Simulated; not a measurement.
# O7Zn2V2, PBE: a self-consistent calculation at fixed positions

Program: an electronic-structure code (development build), plane waves with its own PAW datasets. The cell matches entry 1537547 of the Crystallography Open Database, at 1.000 times its volume per atom.

## Input

Lengths are in Å, energies in eV and positions fractional. Keys for the starting density, mixing and convergence are left out.

```yaml
crystal:
  lattice:
    - [3.4662, 4.2197, 0.0]
    - [3.4662, -4.2197, 0.0]
    - [1.57786, 0.0, -4.77885]
  atoms:
    - { symbol: O, position: [0.4091, 0.4091, 0.795] }
    - { symbol: O, position: [0.5909, 0.5909, 0.205] }
    - { symbol: O, position: [0.367, 0.0632, 0.2915] }
    - { symbol: O, position: [0.9368, 0.633, 0.7085] }
    - { symbol: O, position: [0.633, 0.9368, 0.7085] }
    - { symbol: O, position: [0.0632, 0.367, 0.2915] }
    - { symbol: Zn, position: [0.3158, 0.6842, 0.5] }
    - { symbol: Zn, position: [0.6842, 0.3158, 0.5] }
    - { symbol: V, position: [0.2174, 0.2174, 0.0951] }
    - { symbol: V, position: [0.7826, 0.7826, 0.9049] }
    - { symbol: O, position: [0.0, 0.0, 0.0] }
kpoints:
  mp_grid: { grid: [4, 4, 4], shift: [0.5, 0.5, 0.0] }
magnetization:
  spin_polarized: false
scf:
  occupations: { method: fermi_dirac }
  lower_state_search: "off"
hamiltonian:
  pseudopotentials: { kind: paw }
  xc: pbe
basis:
  ecutwfc: 420
```

## Result

- Free energy: -16438.8218 eV per cell, -1494.4383 eV per atom (its zero depends on the PAW datasets)
- Energy extrapolated to zero smearing: -16438.8218 eV per cell
- Valence electrons: 92
- k-points at the start of the run: 22
- Spin: not polarised

Electrons near each atom are the smooth valence density's integral over a sphere (radii in Å: O 0.95, Zn 1.40, V 1.40). The spheres may overlap, only waves up to 11 Å⁻¹ are summed, and the values aren't ionic charges.

| Atom | Electrons |
|---|---|
| O 1 | 5.78 |
| O 2 | 5.78 |
| O 3 | 5.80 |
| O 4 | 5.80 |
| O 5 | 5.80 |
| O 6 | 5.80 |
| Zn 7 | 11.21 |
| Zn 8 | 11.21 |
| V 9 | 15.65 |
| V 10 | 15.65 |
| O 11 | 5.85 |

Long-wave Fourier components of the smooth valence density, as the integral over the cell of the density times exp(-iG·r), in electrons:

| h k l | d, Å | Re | Im |
|---|---|---|---|
| 0 1 0 | 5.191 | -4.88 | 0.00 |
| 1 0 0 | 5.191 | -4.88 | 0.00 |
| 1 -1 0 | 4.220 | 15.5 | 0.00 |
| 0 1 1 | 4.050 | -3.64 | 0.00 |
| 1 0 1 | 4.050 | -3.64 | 0.00 |
| 1 1 0 | 3.291 | -7.01 | 0.00 |
| 1 1 1 | 3.224 | -39.9 | 0.00 |
| 1 -1 1 | 3.163 | 34.3 | 0.00 |
| 1 -1 -1 | 3.163 | 34.3 | 0.00 |
| 0 1 -1 | 3.149 | 26.1 | 0.00 |
| 1 0 -1 | 3.149 | 26.1 | 0.00 |
| 0 2 0 | 2.595 | -11.8 | 0.00 |
| 2 0 0 | 2.595 | -11.8 | 0.00 |
| 1 -2 0 | 2.587 | 11.5 | 0.00 |

This state isn't known to be the ground state.
